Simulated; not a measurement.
# Ti5Tm, a composed functional: a self-consistent calculation at fixed positions

Program: an electronic-structure code (development build), plane waves with its own PAW datasets. The cell is a known structure type with other elements put in, at an estimated volume. It was generated, and needn't be a real material.

## Input

Lengths are in Å, energies in eV and positions fractional. Keys for the starting density, mixing and convergence are left out.

```yaml
crystal:
  lattice:
    - [2.53911835, 4.39787869, 0.0]
    - [-2.53911835, 4.39787869, 0.0]
    - [0.0, 0.0, 4.13640398]
  atoms:
    - { symbol: Ti, position: [0.3333, 0.3334, 0.0], spin: 1.0 }
    - { symbol: Ti, position: [0.6666, 0.6667, 0.0], spin: -1.0 }
    - { symbol: Ti, position: [0.5, 0.5, 0.5], spin: 1.0 }
    - { symbol: Ti, position: [0.5, 0.0, 0.5], spin: -1.0 }
    - { symbol: Ti, position: [0.0, 0.5, 0.5], spin: 1.0 }
    - { symbol: Tm, position: [0.0, 0.0, 0.0], spin: -2.0 }
kpoints:
  mp_grid: { grid: [4, 4, 4], shift: [0, 0, 0] }
magnetization:
  spin_polarized: true
scf:
  occupations: { method: fermi_dirac }
hamiltonian:
  pseudopotentials: { kind: paw }
  xc:
    exchange: hjs_pbesol
    correlation: pbesol
    exx: { coeff: 0.159, omega: 0.262 }
basis:
  ecutwfc: 420
```

## Result

- Free energy: -25200.6094 eV per cell, -4200.1016 eV per atom (its zero depends on the PAW datasets)
- Energy extrapolated to zero smearing: -25200.4686 eV per cell
- Valence electrons: 83
- k-points at the start of the run: 30
- Spin: collinear
- Total spin moment of the cell: about -3.1 μB

Electrons near each atom are the smooth valence density's integral over a sphere (radii in Å: Ti 1.40, Tm 1.40). The spheres may overlap, only waves up to 11 Å⁻¹ are summed, and the values aren't ionic charges. The spin moments are the program's own, from other spheres that don't overlap.

| Atom | Electrons | Spin moment, μB |
|---|---|---|
| Ti 1 | 11.55 | -0.11 |
| Ti 2 | 11.55 | -0.11 |
| Ti 3 | 11.61 | -0.17 |
| Ti 4 | 11.61 | -0.17 |
| Ti 5 | 11.61 | -0.17 |
| Tm 6 | 21.00 | -1.98 |

Long-wave Fourier components of the smooth valence density, as its integral over the cell times exp(-iG·r), in electrons:

| h k l | d, Å | Re | Im |
|---|---|---|---|
| 0 1 0 | 4.398 | 0.03 | 0.00 |
| 1 0 0 | 4.398 | 0.03 | 0.00 |
| 1 1 0 | 4.398 | 0.04 | 0.00 |
| 0 0 1 | 4.136 | 9.30 | 0.00 |
| 0 1 1 | 3.013 | 15.7 | 0.00 |
| 0 1 -1 | 3.013 | 15.7 | 0.00 |
| 1 0 1 | 3.013 | 15.7 | 0.00 |
| 1 0 -1 | 3.013 | 15.7 | 0.00 |
| 1 1 1 | 3.013 | 15.7 | 0.00 |
| 1 1 -1 | 3.013 | 15.7 | 0.00 |
| 1 -1 0 | 2.539 | 20.3 | 0.01 |
| 1 2 0 | 2.539 | 20.3 | 0.00 |
| 2 1 0 | 2.539 | 20.3 | 0.00 |
| 0 2 0 | 2.199 | 23.2 | 0.00 |

This state isn't known to be the ground state. An open f shell has many self-consistent states, and a run often ends in a higher one.
